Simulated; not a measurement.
# Th3N4, a composed functional: a self-consistent calculation at fixed positions

Program: an electronic-structure code (development build), plane waves with its own PAW datasets. The cell is a known structure type with other elements put in, at an estimated volume, with no exact symmetry. It was generated, and needn't be a real material.

## Input

Lengths are in Å, energies in eV and positions fractional. Keys for the starting density, mixing and convergence are left out.

```yaml
crystal:
  lattice:
    - [0.83734801, -1.77933551, -3.35228868]
    - [0.03274035, 2.02354934, -3.38748358]
    - [9.01096819, 1.85749105, 3.30631335]
  atoms:
    - { symbol: Th, position: [0.23962, 0.201884, 0.667588] }
    - { symbol: Th, position: [0.782577, 0.806717, 0.333496] }
    - { symbol: "N", position: [0.127933, 0.159284, 0.412598] }
    - { symbol: "N", position: [0.86084, 0.866441, 0.589354] }
    - { symbol: Th, position: [0.008113, 0.982209, 0.997495] }
    - { symbol: "N", position: [0.389929, 0.393359, 0.171775] }
    - { symbol: "N", position: [0.601589, 0.63143, 0.827653] }
kpoints:
  mp_grid: { grid: [5, 5, 2], shift: [0.5, 0.5, 0.0] }
magnetization:
  spin_polarized: false
scf:
  occupations: { method: fermi_dirac }
  lower_state_search: "off"
hamiltonian:
  pseudopotentials: { kind: paw }
  xc: { exchange: b88, correlation: pbe }
basis:
  ecutwfc: 420
```

## Result

- Free energy: -41402.4323 eV per cell, -5914.6332 eV per atom (its zero depends on the PAW datasets)
- Energy extrapolated to zero smearing: -41402.3899 eV per cell
- Valence electrons: 56
- k-points at the start of the run: 26
- Spin: not polarised

Electrons near each atom are the smooth valence density's integral over a sphere (radii in Å: Th 1.40, N 1.02). The spheres may overlap, only waves up to 11 Å⁻¹ are summed, and the values aren't ionic charges.

| Atom | Electrons |
|---|---|
| Th 1 | 8.70 |
| Th 2 | 8.67 |
| N 3 | 4.91 |
| N 4 | 4.91 |
| Th 5 | 8.42 |
| N 6 | 4.65 |
| N 7 | 4.66 |

Long-wave Fourier components of the smooth valence density, as its integral over the cell times exp(-iG·r), in electrons:

| h k l | d, Å | Re | Im |
|---|---|---|---|
| 0 0 1 | 9.557 | -3.79 | 0.26 |
| 0 0 2 | 4.779 | -1.13 | 0.21 |
| 0 1 0 | 3.379 | 6.97 | 0.51 |
| 1 1 -1 | 3.366 | 4.42 | 0.29 |
| 1 0 0 | 3.332 | 5.07 | -0.31 |
| 1 1 0 | 3.324 | -4.06 | 1.10 |
| 0 1 -1 | 3.303 | -3.45 | 0.56 |
| 1 0 -1 | 3.250 | -4.01 | 0.24 |
| 0 0 3 | 3.186 | 6.54 | 0.06 |
| 0 1 1 | 3.081 | -4.14 | 1.48 |
| 1 0 1 | 3.051 | -3.10 | -1.01 |
| 1 1 -2 | 3.045 | -2.74 | 0.10 |
| 1 1 1 | 2.952 | 13.9 | -0.55 |
| 0 1 -2 | 2.916 | 11.9 | -0.14 |

This state isn't known to be the ground state.
